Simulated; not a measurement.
# HoAl3Ni2, r2SCAN: a self-consistent calculation at fixed positions

Program: an electronic-structure code (development build), plane waves with its own PAW datasets. The cell is a known structure type with other elements put in, at an estimated volume. It was generated, and needn't be a real material.

## Input

Lengths are in Å, energies in eV and positions fractional. Keys for the starting density, mixing and convergence are left out.

```yaml
crystal:
  lattice:
    - [5.203108, 0.0, 0.0]
    - [-2.601554, 4.506028, 0.0]
    - [0.0, 0.0, 4.037828]
  atoms:
    - { symbol: Ho, position: [0.0, 0.0, 0.0] }
    - { symbol: Al, position: [0.5, 0.0, 0.5] }
    - { symbol: Al, position: [0.5, 0.5, 0.5] }
    - { symbol: Al, position: [0.0, 0.5, 0.5] }
    - { symbol: Ni, position: [0.3333, 0.6667, 0.0] }
    - { symbol: Ni, position: [0.6666, 0.3333, 0.0] }
kpoints:
  mp_grid: { grid: [4, 4, 5], shift: [0.0, 0.0, 0.5] }
magnetization:
  spin_polarized: false
scf:
  occupations: { method: fermi_dirac, width: 0.0553 }
  lower_state_search: standard
hamiltonian:
  pseudopotentials: { kind: paw }
  xc: r2scan
basis:
  ecutwfc: 500
```

## Result

- Free energy: -24643.1607 eV per cell, -4107.1935 eV per atom (its zero depends on the PAW datasets)
- Energy extrapolated to zero smearing: -24643.0668 eV per cell
- Valence electrons: 66
- k-points at the start of the run: 42 (the crystal's symmetry wasn't imposed)
- Spin: not polarised

Electrons near each atom are the smooth valence density's integral over a sphere (radii in Å: Ho 1.40, Al 1.40, Ni 1.38). The spheres may overlap, only waves up to 11 Å⁻¹ are summed, and the values aren't ionic charges.

| Atom | Electrons |
|---|---|
| Ho 1 | 18.89 |
| Al 2 | 2.42 |
| Al 3 | 2.42 |
| Al 4 | 2.42 |
| Ni 5 | 17.81 |
| Ni 6 | 17.81 |

Long-wave Fourier components of the smooth valence density, as its integral over the cell times exp(-iG·r), in electrons:

| h k l | d, Å | Re | Im |
|---|---|---|---|
| 0 1 0 | 4.506 | -0.51 | 0.00 |
| 1 0 0 | 4.506 | -0.52 | 0.00 |
| 1 -1 0 | 4.506 | -0.52 | 0.00 |
| 0 0 1 | 4.038 | 43.0 | 0.00 |
| 0 1 1 | 3.007 | 0.40 | 0.00 |
| 0 1 -1 | 3.007 | 0.40 | 0.00 |
| 1 0 1 | 3.007 | 0.39 | 0.00 |
| 1 0 -1 | 3.007 | 0.39 | 0.00 |
| 1 -1 1 | 3.007 | 0.39 | 0.00 |
| 1 -1 -1 | 3.007 | 0.39 | 0.00 |
| 1 1 0 | 2.602 | 37.2 | 0.01 |
| 1 -2 0 | 2.602 | 37.2 | 0.01 |
| 2 -1 0 | 2.602 | 37.2 | 0.02 |
| 0 2 0 | 2.253 | -0.92 | 0.00 |

This state isn't known to be the ground state.
